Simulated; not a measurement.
# Al2Ni4, PBE with spin-orbit coupling: a self-consistent calculation at fixed positions

Program: an electronic-structure code (development build), plane waves with its own PAW datasets. The cell is a known structure type with other elements put in, then strained and with its atoms displaced. It was generated, and needn't be a real material.

## Input

Lengths are in Å, energies in eV and positions fractional. Keys for the starting density, mixing and convergence are left out.

```yaml
crystal:
  lattice:
    - [-0.011667, 3.245804, 3.234352]
    - [3.239792, -0.009998, 3.232683]
    - [3.237703, 3.242046, -0.007909]
  atoms:
    - { symbol: Al, position: [0.006767, 0.001057, 0.998378] }
    - { symbol: Al, position: [0.253213, 0.238895, 0.25198] }
    - { symbol: Ni, position: [0.612115, 0.635709, 0.61884], spin: 2, spin_axis: [0.70663, 0.70758, -0.00173] }
    - { symbol: Ni, position: [0.131919, 0.62088, 0.612354], spin: 2, spin_axis: [0.70663, 0.70758, -0.00173] }
    - { symbol: Ni, position: [0.623757, 0.629231, 0.128323], spin: 2, spin_axis: [0.70663, 0.70758, -0.00173] }
    - { symbol: Ni, position: [0.62188, 0.124881, 0.620218], spin: 2, spin_axis: [0.70663, 0.70758, -0.00173] }
kpoints:
  mp_grid: { grid: [5, 5, 5], shift: [0.0, 0.0, 0.0] }
magnetization:
  noncollinear: true
  spin_orbit: true
scf:
  occupations: { method: fermi_dirac, width: 0.014 }
hamiltonian:
  pseudopotentials: { kind: paw_fr }
  xc: pbe
basis:
  ecutwfc: 420
```

## Result

- Free energy: -24436.5181 eV per cell, -4072.7530 eV per atom (its zero depends on the PAW datasets)
- Energy extrapolated to zero smearing: -24436.5171 eV per cell
- Valence electrons: 78
- k-points at the start of the run: 125
- Spin: spinor wavefunctions, with every site's spin moment under 0.01 μB

Electrons near each atom are the smooth valence density's integral over a sphere (radii in Å: Al 1.40, Ni 1.38). The spheres may overlap, only waves up to 11 Å⁻¹ are summed, and the values aren't ionic charges.

| Atom | Electrons |
|---|---|
| Al 1 | 2.38 |
| Al 2 | 2.41 |
| Ni 3 | 18.27 |
| Ni 4 | 18.26 |
| Ni 5 | 18.27 |
| Ni 6 | 18.26 |

Long-wave Fourier components of the smooth valence density, as its integral over the cell times exp(-iG·r), in electrons:

| h k l | d, Å | Re | Im |
|---|---|---|---|
| 1 0 0 | 3.752 | -21.7 | 18.4 |
| 0 1 0 | 3.749 | -19.3 | 20.8 |
| 0 0 1 | 3.746 | -21.9 | 18.3 |
| 1 1 1 | 3.734 | -19.9 | -20.3 |
| 1 0 1 | 3.249 | 2.07 | 0.11 |
| 0 1 1 | 3.244 | 1.32 | 0.02 |
| 1 1 0 | 3.237 | -0.12 | -0.08 |
| 1 -1 0 | 2.301 | -0.12 | 2.70 |
| 0 1 -1 | 2.296 | -0.10 | -1.44 |
| 1 0 -1 | 2.295 | 0.06 | 1.47 |
| 2 1 1 | 2.291 | 0.04 | -1.33 |
| 1 1 2 | 2.291 | -0.12 | 2.21 |
| 1 2 1 | 2.288 | -0.09 | -0.17 |
| 1 -1 1 | 1.961 | 13.7 | -15.3 |

This state isn't known to be the ground state.
